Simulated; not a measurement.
# Er2Cl6, PBE: a self-consistent calculation at fixed positions

Program: an electronic-structure code (development build), plane waves with its own PAW datasets. The cell matches entry 6000034 of the Crystallography Open Database, at 0.986 times its volume per atom.

## Input

Lengths are in Å, energies in eV and positions fractional. Keys for the starting density, mixing and convergence are left out.

```yaml
crystal:
  lattice:
    - [3.38647383, 5.84599751, 0.0]
    - [3.38647383, -5.84599751, 0.0]
    - [2.23880562, 0.0, -5.8779311]
  atoms:
    - { symbol: Er, position: [0.1662, 0.8338, 0.0], spin: 3.0 }
    - { symbol: Er, position: [0.8338, 0.1662, 0.0], spin: -3.0 }
    - { symbol: Cl, position: [0.2199, 0.2199, 0.7525] }
    - { symbol: Cl, position: [0.7801, 0.7801, 0.2475] }
    - { symbol: Cl, position: [0.4187, 0.0635, 0.2463] }
    - { symbol: Cl, position: [0.9365, 0.5813, 0.7537] }
    - { symbol: Cl, position: [0.5813, 0.9365, 0.7537] }
    - { symbol: Cl, position: [0.0635, 0.4187, 0.2463] }
kpoints:
  mp_grid: { grid: [3, 3, 3], shift: [0.0, 0.0, 0.0] }
magnetization:
  spin_polarized: true
scf:
  occupations: { method: fermi_dirac }
hamiltonian:
  pseudopotentials: { kind: paw }
  xc: pbe
basis:
  ecutwfc: 420
```

## Result

- Free energy: -30668.4855 eV per cell, -3833.5607 eV per atom (its zero depends on the PAW datasets)
- Energy extrapolated to zero smearing: -30668.4694 eV per cell
- Valence electrons: 86
- k-points at the start of the run: 14 (the crystal's symmetry wasn't imposed)
- Spin: collinear
- Total spin moment of the cell: about 0.0 μB

Electrons near each atom are the smooth valence density's integral over a sphere (radii in Å: Er 1.40, Cl 1.28). The spheres may overlap, only waves up to 11 Å⁻¹ are summed, and the values aren't ionic charges. The spin moments are the program's own, from other spheres that don't overlap.

| Atom | Electrons | Spin moment, μB |
|---|---|---|
| Er 1 | 19.86 | 2.85 |
| Er 2 | 19.86 | -2.85 |
| Cl 3 | 6.26 | 0.00 |
| Cl 4 | 6.26 | 0.00 |
| Cl 5 | 6.25 | 0.00 |
| Cl 6 | 6.25 | 0.00 |
| Cl 7 | 6.25 | 0.00 |
| Cl 8 | 6.25 | 0.00 |

Long-wave Fourier components of the smooth valence density, as its integral over the cell times exp(-iG·r), in electrons:

| h k l | d, Å | Re | Im |
|---|---|---|---|
| 0 0 1 | 5.878 | 38.8 | 0.00 |
| 1 -1 0 | 5.846 | -21.4 | 0.00 |
| 0 1 0 | 5.566 | 21.5 | 0.00 |
| 1 0 0 | 5.566 | 21.5 | 0.00 |
| 0 1 1 | 4.875 | 19.3 | 0.00 |
| 1 0 1 | 4.875 | 19.3 | 0.00 |
| 1 -1 1 | 4.145 | -16.9 | 0.00 |
| 1 -1 -1 | 4.145 | -16.9 | 0.00 |
| 0 1 -1 | 3.528 | 15.0 | 0.00 |
| 1 0 -1 | 3.528 | 15.0 | 0.00 |
| 1 1 1 | 3.324 | 31.1 | 0.00 |
| 1 -2 0 | 3.319 | -29.8 | 0.00 |
| 2 -1 0 | 3.319 | -29.8 | 0.00 |
| 1 1 0 | 3.165 | 7.71 | 0.00 |

This state isn't known to be the ground state. An open f shell has many self-consistent states, and a run often ends in a higher one.
